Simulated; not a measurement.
# Ca2Si4O10, a composed functional: a self-consistent calculation at fixed positions

Program: an electronic-structure code (development build), plane waves with its own PAW datasets. The cell is a slab in vacuum. It was generated, and needn't be a real material.

## Input

Lengths are in Å, energies in eV and positions fractional. Keys for the starting density, mixing and convergence are left out.

```yaml
crystal:
  lattice:
    - [5.439812, 0.0, 0.0]
    - [-1.068602, 4.919932, 0.0]
    - [0.0, 0.0, 22.72668689]
  atoms:
    - { symbol: Ca, position: [0.840246, 0.69397, 0.37400964] }
    - { symbol: Ca, position: [0.402628, 0.584281, 0.51811774] }
    - { symbol: Si, position: [0.877651, 0.389788, 0.59198804] }
    - { symbol: Si, position: [0.678361, 0.178136, 0.45831694] }
    - { symbol: Si, position: [0.073756, 0.978747, 0.51061785] }
    - { symbol: Si, position: [0.233972, 0.374367, 0.39201965] }
    - { symbol: O, position: [0.687616, 0.369643, 0.5284124] }
    - { symbol: O, position: [0.602809, 0.962869, 0.38561184] }
    - { symbol: O, position: [0.336336, 0.899282, 0.4833547] }
    - { symbol: O, position: [0.094061, 0.750313, 0.55990231] }
    - { symbol: O, position: [0.966838, 0.330987, 0.42986137] }
    - { symbol: O, position: [0.678762, 0.065138, 0.60231459] }
    - { symbol: O, position: [0.603782, 0.443549, 0.62599036] }
    - { symbol: O, position: [0.494047, 0.388682, 0.42588818] }
    - { symbol: O, position: [0.144106, 0.203917, 0.5634578] }
    - { symbol: O, position: [0.797309, 0.888603, 0.47353063] }
kpoints:
  mp_grid: { grid: [4, 4, 1], shift: [0.5, 0.5, 0.0] }
magnetization:
  spin_polarized: false
scf:
  occupations: { method: fermi_dirac, width: 0.0906 }
  lower_state_search: "off"
hamiltonian:
  pseudopotentials: { kind: paw }
  xc: { exchange: r2scan, correlation: pbesol }
efield:
  axis: 3
  dipole_correction: true
  amplitude: -0.016
basis:
  ecutwfc: 500
```

## Result

- Free energy: -11916.8278 eV per cell, -744.8017 eV per atom (its zero depends on the PAW datasets)
- Energy extrapolated to zero smearing: -11916.7948 eV per cell
- Valence electrons: 96
- k-points at the start of the run: 8
- Spin: not polarised

Electrons near each atom are the smooth valence density's integral over a sphere (radii in Å: Ca 1.40, Si 1.40, O 0.95). The spheres may overlap, only waves up to 11 Å⁻¹ are summed, and the values aren't ionic charges.

| Atom | Electrons |
|---|---|
| Ca 1 | 8.58 |
| Ca 2 | 9.18 |
| Si 3 | 4.82 |
| Si 4 | 5.52 |
| Si 5 | 6.72 |
| Si 6 | 4.97 |
| O 7 | 5.91 |
| O 8 | 5.68 |
| O 9 | 5.92 |
| O 10 | 5.87 |
| O 11 | 5.96 |
| O 12 | 5.45 |
| O 13 | 5.47 |
| O 14 | 6.00 |
| O 15 | 5.83 |
| O 16 | 5.93 |

Long-wave Fourier components of the smooth valence density, as its integral over the cell times exp(-iG·r), in electrons:

| h k l | d, Å | Re | Im |
|---|---|---|---|
| 0 0 1 | 22.727 | -83.7 | -4.23 |
| 0 0 2 | 11.363 | 52.9 | 5.27 |
| 0 0 3 | 7.576 | -18.4 | -2.27 |
| 0 0 4 | 5.682 | -5.57 | -2.86 |
| 1 0 0 | 5.316 | -6.37 | 13.0 |
| 1 0 1 | 5.176 | 8.17 | -10.1 |
| 1 0 -1 | 5.176 | 2.43 | -7.66 |
| 0 1 0 | 4.920 | -4.22 | -1.72 |
| 1 0 2 | 4.815 | -7.92 | -0.59 |
| 1 0 -2 | 4.815 | 2.26 | -1.66 |
| 0 1 1 | 4.809 | 8.30 | 0.31 |
| 0 1 -1 | 4.809 | -2.02 | 2.78 |
| 0 0 5 | 4.545 | 13.1 | 7.07 |
| 0 1 2 | 4.515 | -7.31 | 0.91 |

This state isn't known to be the ground state.
